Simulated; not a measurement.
# Cu2Te2, PBEsol: a self-consistent calculation at fixed positions

Program: an electronic-structure code (development build), plane waves with its own PAW datasets. The cell is a slab in vacuum. It was generated, and needn't be a real material.

## Input

Lengths are in Å, energies in eV and positions fractional. Keys for the starting density, mixing and convergence are left out.

```yaml
crystal:
  lattice:
    - [3.093481, 0.0, 0.0]
    - [0.187773, -6.687925, 0.0]
    - [0.0, 0.0, 15.475429]
  atoms:
    - { symbol: Cu, position: [0.972216, 0.459844, 0.170713] }
    - { symbol: Cu, position: [0.540483, 0.53095, 0.051583] }
    - { symbol: Te, position: [0.038359, 0.238595, 0.043116] }
    - { symbol: Te, position: [0.505614, 0.758979, 0.199181] }
kpoints:
  mp_grid: { grid: [6, 3, 1], shift: [0.5, 0.0, 0.0] }
magnetization:
  spin_polarized: false
scf:
  occupations: { method: gaussian, width: 0.0126 }
  lower_state_search: "off"
hamiltonian:
  pseudopotentials: { kind: paw }
  xc: pbesol
basis:
  ecutwfc: 420
```

## Result

- Free energy: -26978.6789 eV per cell, -6744.6697 eV per atom (its zero depends on the PAW datasets)
- Energy extrapolated to zero smearing: -26978.6781 eV per cell
- Valence electrons: 70
- k-points at the start of the run: 9
- Spin: not polarised

Electrons near each atom are the smooth valence density's integral over a sphere (radii in Å: Cu 1.40, Te 1.40). The spheres may overlap, only waves up to 11 Å⁻¹ are summed, and the values aren't ionic charges.

| Atom | Electrons |
|---|---|
| Cu 1 | 18.70 |
| Cu 2 | 18.63 |
| Te 3 | 14.20 |
| Te 4 | 14.10 |

Long-wave Fourier components of the smooth valence density, as its integral over the cell times exp(-iG·r), in electrons:

| h k l | d, Å | Re | Im |
|---|---|---|---|
| 0 0 1 | 15.475 | 46.7 | -41.5 |
| 0 0 2 | 7.738 | 5.38 | -42.3 |
| 0 1 0 | 6.688 | -33.0 | -1.01 |
| 0 1 1 | 6.139 | -16.7 | 11.7 |
| 0 1 -1 | 6.139 | -30.0 | -27.4 |
| 0 0 3 | 5.159 | -9.20 | -14.9 |
| 0 1 2 | 5.060 | -4.70 | 6.63 |
| 0 1 -2 | 5.060 | -3.64 | -39.6 |
| 0 1 3 | 4.085 | -5.45 | 0.08 |
| 0 1 -3 | 4.085 | 19.0 | -23.6 |
| 0 0 4 | 3.869 | 6.14 | -0.03 |
| 0 1 4 | 3.349 | -9.86 | 1.38 |
| 0 1 -4 | 3.349 | 15.1 | -0.36 |
| 0 2 0 | 3.344 | 7.25 | 1.32 |

This state isn't known to be the ground state.
